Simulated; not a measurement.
# YbSi, r2SCAN: a self-consistent calculation at fixed positions

Program: an electronic-structure code (development build), plane waves with its own PAW datasets. The cell is a known structure type with other elements put in, at an estimated volume. It was generated, and needn't be a real material.

## Input

Lengths are in Å, energies in eV and positions fractional. Keys for the starting density, mixing and convergence are left out.

```yaml
crystal:
  lattice:
    - [0.0, 2.810566, 2.810566]
    - [2.810566, 0.0, 2.810566]
    - [2.810566, 2.810566, 0.0]
  atoms:
    - { symbol: Yb, position: [0.0, 0.0, 0.0] }
    - { symbol: Si, position: [0.5, 0.5, 0.5] }
kpoints:
  mp_grid: { grid: [6, 6, 6], shift: [0.0, 0.0, 0.0] }
magnetization:
  spin_polarized: false
scf:
  occupations: { method: tetrahedron }
  lower_state_search: standard
hamiltonian:
  pseudopotentials: { kind: paw }
  xc: r2scan
basis:
  ecutwfc: 500
```

## Result

- Free energy: -14445.2034 eV per cell, -7222.6017 eV per atom (its zero depends on the PAW datasets)
- Valence electrons: 28
- k-points at the start of the run: 16
- Spin: not polarised

Electrons near each atom are the smooth valence density's integral over a sphere (radii in Å: Yb 1.40, Si 1.40). The spheres may overlap, only waves up to 11 Å⁻¹ are summed, and the values aren't ionic charges.

| Atom | Electrons |
|---|---|
| Yb 1 | 22.12 |
| Si 2 | 3.34 |

Long-wave Fourier components of the smooth valence density, as its integral over the cell times exp(-iG·r), in electrons:

| h k l | d, Å | Re | Im |
|---|---|---|---|
| 0 1 0 | 3.245 | 15.8 | 0.00 |
| 1 0 0 | 3.245 | 15.8 | 0.00 |
| 1 1 1 | 3.245 | 15.8 | 0.00 |
| 0 0 1 | 3.245 | 15.8 | 0.00 |
| 0 1 1 | 2.811 | 16.6 | 0.00 |
| 1 0 1 | 2.811 | 16.6 | 0.00 |
| 1 1 0 | 2.811 | 16.6 | 0.00 |
| 0 1 -1 | 1.987 | 11.8 | 0.00 |
| 1 0 -1 | 1.987 | 11.8 | 0.00 |
| 1 1 2 | 1.987 | 11.8 | 0.00 |
| 1 2 1 | 1.987 | 11.8 | 0.00 |
| 1 -1 0 | 1.987 | 11.8 | 0.00 |
| 2 1 1 | 1.987 | 11.8 | 0.00 |
| 0 2 1 | 1.695 | 9.87 | 0.00 |

This state isn't known to be the ground state.
